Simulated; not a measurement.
# K4Ge2As4, PBE: a self-consistent calculation at fixed positions

Program: an electronic-structure code (development build), plane waves with its own PAW datasets. The cell is strained, with displaced atoms. It was generated, and needn't be a real material.

## Input

Lengths are in Å, energies in eV and positions fractional. Keys for the starting density, mixing and convergence are left out.

```yaml
crystal:
  lattice:
    - [0.007747, -0.028016, 6.353692]
    - [6.611661, -3.565539, 3.199744]
    - [6.509981, 3.387885, -3.184018]
  atoms:
    - { symbol: K, position: [0.345698, 0.007495, 0.67448] }
    - { symbol: K, position: [0.637151, 0.032221, 0.284121] }
    - { symbol: K, position: [0.15933, 0.691156, 0.986618] }
    - { symbol: K, position: [0.839637, 0.304535, 0.94325] }
    - { symbol: Ge, position: [0.288589, 0.495734, 0.504827] }
    - { symbol: Ge, position: [0.726173, 0.477342, 0.508925] }
    - { symbol: As, position: [0.328028, 0.763276, 0.42681] }
    - { symbol: As, position: [0.607418, 0.250366, 0.567714] }
    - { symbol: As, position: [0.120438, 0.44161, 0.737808] }
    - { symbol: As, position: [0.862795, 0.57387, 0.273551] }
kpoints:
  mp_grid: { grid: [4, 3, 3], shift: [0.5, 0.0, 0.5] }
magnetization:
  spin_polarized: false
scf:
  occupations: { method: gaussian, width: 0.0752 }
  lower_state_search: "off"
hamiltonian:
  pseudopotentials: { kind: paw }
  xc: pbe
basis:
  ecutwfc: 420
```

## Result

- Free energy: -34164.3554 eV per cell, -3416.4355 eV per atom (its zero depends on the PAW datasets)
- Energy extrapolated to zero smearing: -34164.3554 eV per cell
- Valence electrons: 124
- k-points at the start of the run: 18
- Spin: not polarised

Electrons near each atom are the smooth valence density's integral over a sphere (radii in Å: K 1.40, Ge 1.40, As 1.40). The spheres may overlap, only waves up to 11 Å⁻¹ are summed, and the values aren't ionic charges.

| Atom | Electrons |
|---|---|
| K 1 | 7.86 |
| K 2 | 7.83 |
| K 3 | 7.83 |
| K 4 | 7.91 |
| Ge 5 | 14.16 |
| Ge 6 | 13.56 |
| As 7 | 14.37 |
| As 8 | 14.86 |
| As 9 | 14.26 |
| As 10 | 14.26 |

Long-wave Fourier components of the smooth valence density, as its integral over the cell times exp(-iG·r), in electrons:

| h k l | d, Å | Re | Im |
|---|---|---|---|
| 0 1 1 | 6.559 | 40.4 | -1.25 |
| 0 1 0 | 6.192 | -39.2 | -2.89 |
| 0 0 1 | 6.056 | -42.8 | 3.34 |
| 1 1 0 | 5.723 | 1.81 | 3.97 |
| 1 0 -1 | 5.713 | 9.06 | 1.15 |
| 1 1 -1 | 4.702 | -5.11 | -1.12 |
| 1 0 0 | 4.661 | -3.94 | -2.49 |
| 1 2 0 | 3.858 | 15.6 | 0.90 |
| 1 -1 -1 | 3.829 | 12.8 | 8.16 |
| 1 0 -2 | 3.785 | -19.9 | -11.8 |
| 1 1 1 | 3.770 | -13.7 | -1.04 |
| 0 2 1 | 3.743 | -33.3 | -3.45 |
| 0 1 2 | 3.653 | -29.1 | -3.59 |
| 1 2 1 | 3.606 | -2.65 | -3.57 |

This state isn't known to be the ground state.
